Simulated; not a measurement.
# Ir2Sb2S2, PBE: a self-consistent calculation at fixed positions

Program: an electronic-structure code (development build), plane waves with its own PAW datasets. The cell is a known structure type with other elements put in, then strained and with its atoms displaced. It was generated, and needn't be a real material.

## Input

Lengths are in Å, energies in eV and positions fractional. Keys for the starting density, mixing and convergence are left out.

```yaml
crystal:
  lattice:
    - [5.084687, -0.001111, 0.030631]
    - [-0.001334, 6.111831, -0.053395]
    - [0.022679, -0.03292, 3.721804]
  atoms:
    - { symbol: Ir, position: [0.301699, 0.00428, 0.985628] }
    - { symbol: Ir, position: [0.742058, 0.490528, 0.52575] }
    - { symbol: Sb, position: [0.061021, 0.377511, 0.006747] }
    - { symbol: Sb, position: [0.923705, 0.881909, 0.486036] }
    - { symbol: S, position: [0.470984, 0.637291, 0.041741] }
    - { symbol: S, position: [0.548294, 0.175407, 0.552562] }
kpoints:
  mp_grid: { grid: [4, 3, 5], shift: [0.0, 0.0, 0.5] }
magnetization:
  spin_polarized: false
scf:
  occupations: { method: fermi_dirac }
  lower_state_search: "off"
hamiltonian:
  pseudopotentials: { kind: paw }
  xc: pbe
basis:
  ecutwfc: 420
```

## Result

- Free energy: -38645.0187 eV per cell, -6440.8365 eV per atom (its zero depends on the PAW datasets)
- Energy extrapolated to zero smearing: -38644.9991 eV per cell
- Valence electrons: 76
- k-points at the start of the run: 31
- Spin: not polarised

Electrons near each atom are the smooth valence density's integral over a sphere (radii in Å: Ir 1.40, Sb 1.40, S 1.32). The spheres may overlap, only waves up to 11 Å⁻¹ are summed, and the values aren't ionic charges.

| Atom | Electrons |
|---|---|
| Ir 1 | 16.09 |
| Ir 2 | 16.41 |
| Sb 3 | 13.29 |
| Sb 4 | 13.15 |
| S 5 | 5.44 |
| S 6 | 5.70 |

Long-wave Fourier components of the smooth valence density, as its integral over the cell times exp(-iG·r), in electrons:

| h k l | d, Å | Re | Im |
|---|---|---|---|
| 0 1 0 | 6.111 | -0.67 | -2.17 |
| 1 0 0 | 5.084 | 8.21 | 2.25 |
| 1 -1 0 | 3.909 | 1.49 | -16.6 |
| 1 1 0 | 3.908 | -6.86 | -16.5 |
| 0 0 1 | 3.721 | 0.19 | 1.88 |
| 0 1 -1 | 3.203 | 2.68 | -7.78 |
| 0 1 1 | 3.154 | 6.07 | -8.06 |
| 0 2 0 | 3.056 | 19.3 | 13.8 |
| 1 0 1 | 3.020 | -3.35 | -29.5 |
| 1 0 -1 | 2.986 | -1.53 | -26.1 |
| 1 -1 1 | 2.723 | -7.74 | 11.4 |
| 1 1 -1 | 2.697 | -14.0 | -12.8 |
| 1 1 1 | 2.692 | -10.5 | -13.9 |
| 1 -1 -1 | 2.668 | -14.1 | 14.2 |

This state isn't known to be the ground state.
